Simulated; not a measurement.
# Ag2B2LaAl4Sb4, a composed functional: a self-consistent calculation at fixed positions

Program: an electronic-structure code (development build), plane waves with its own PAW datasets. The cell is a stack of two films. It was generated, and needn't be a real material.

## Input

Lengths are in Å, energies in eV and positions fractional. Keys for the starting density, mixing and convergence are left out.

```yaml
crystal:
  lattice:
    - [4.145241, -0.005689, -0.00601]
    - [2.078835, -4.580391, -0.003112]
    - [-0.024242, 0.000395, 16.859239]
  atoms:
    - { symbol: Ag, position: [0.318052, 0.698173, 0.183417] }
    - { symbol: Ag, position: [0.891038, 0.575716, 0.049576] }
    - { symbol: B, position: [0.981711, 0.432493, 0.223289] }
    - { symbol: B, position: [0.353888, 0.730176, 0.036819] }
    - { symbol: La, position: [0.619163, 0.113114, 0.126636] }
    - { symbol: Al, position: [0.181603, 0.471549, 0.339553] }
    - { symbol: Al, position: [0.504826, 0.755556, 0.521282] }
    - { symbol: Al, position: [0.815532, 0.164558, 0.70304] }
    - { symbol: Al, position: [0.191986, 0.47561, 0.884245] }
    - { symbol: Sb, position: [0.497724, 0.8125, 0.38533] }
    - { symbol: Sb, position: [0.804851, 0.120119, 0.558129] }
    - { symbol: Sb, position: [0.168431, 0.483452, 0.742712] }
    - { symbol: Sb, position: [0.473941, 0.789007, 0.920176] }
kpoints:
  mp_grid: { grid: [5, 4, 1], shift: [0.0, 0.0, 0.5] }
magnetization:
  spin_polarized: false
scf:
  occupations: { method: fermi_dirac }
  lower_state_search: "off"
hamiltonian:
  pseudopotentials: { kind: paw }
  xc: { exchange: r2scan, correlation: pbe }
basis:
  ecutwfc: 500
```

## Result

- Free energy: -49933.7949 eV per cell, -3841.0611 eV per atom (its zero depends on the PAW datasets)
- Energy extrapolated to zero smearing: -49933.6924 eV per cell
- Valence electrons: 127
- k-points at the start of the run: 11
- Spin: not polarised

Electrons near each atom are the smooth valence density's integral over a sphere (radii in Å: Ag 1.40, B 1.15, La 1.40, Al 1.40, Sb 1.40). The spheres may overlap, only waves up to 11 Å⁻¹ are summed, and the values aren't ionic charges.

| Atom | Electrons |
|---|---|
| Ag 1 | 18.21 |
| Ag 2 | 18.41 |
| B 3 | 2.40 |
| B 4 | 2.88 |
| La 5 | 8.26 |
| Al 6 | 1.97 |
| Al 7 | 2.14 |
| Al 8 | 2.08 |
| Al 9 | 2.24 |
| Sb 10 | 13.31 |
| Sb 11 | 13.26 |
| Sb 12 | 13.34 |
| Sb 13 | 13.43 |

Long-wave Fourier components of the smooth valence density, as its integral over the cell times exp(-iG·r), in electrons:

| h k l | d, Å | Re | Im |
|---|---|---|---|
| 0 0 1 | 16.859 | 20.6 | -14.1 |
| 0 0 2 | 8.430 | 7.50 | -17.8 |
| 0 0 3 | 5.620 | -6.72 | -11.4 |
| 0 1 0 | 4.577 | -14.0 | 31.6 |
| 0 1 -1 | 4.418 | -39.8 | 21.7 |
| 0 1 1 | 4.418 | -2.30 | 17.9 |
| 0 0 4 | 4.215 | -3.96 | 4.31 |
| 0 1 -2 | 4.023 | 25.4 | -3.77 |
| 0 1 2 | 4.023 | -0.21 | 10.3 |
| 1 1 0 | 3.780 | -1.84 | -7.05 |
| 1 0 0 | 3.772 | -9.99 | -3.69 |
| 1 1 -1 | 3.691 | -2.01 | 0.59 |
| 1 1 1 | 3.686 | -24.2 | -13.0 |
| 1 0 -1 | 3.683 | 2.21 | -17.8 |

This state isn't known to be the ground state.
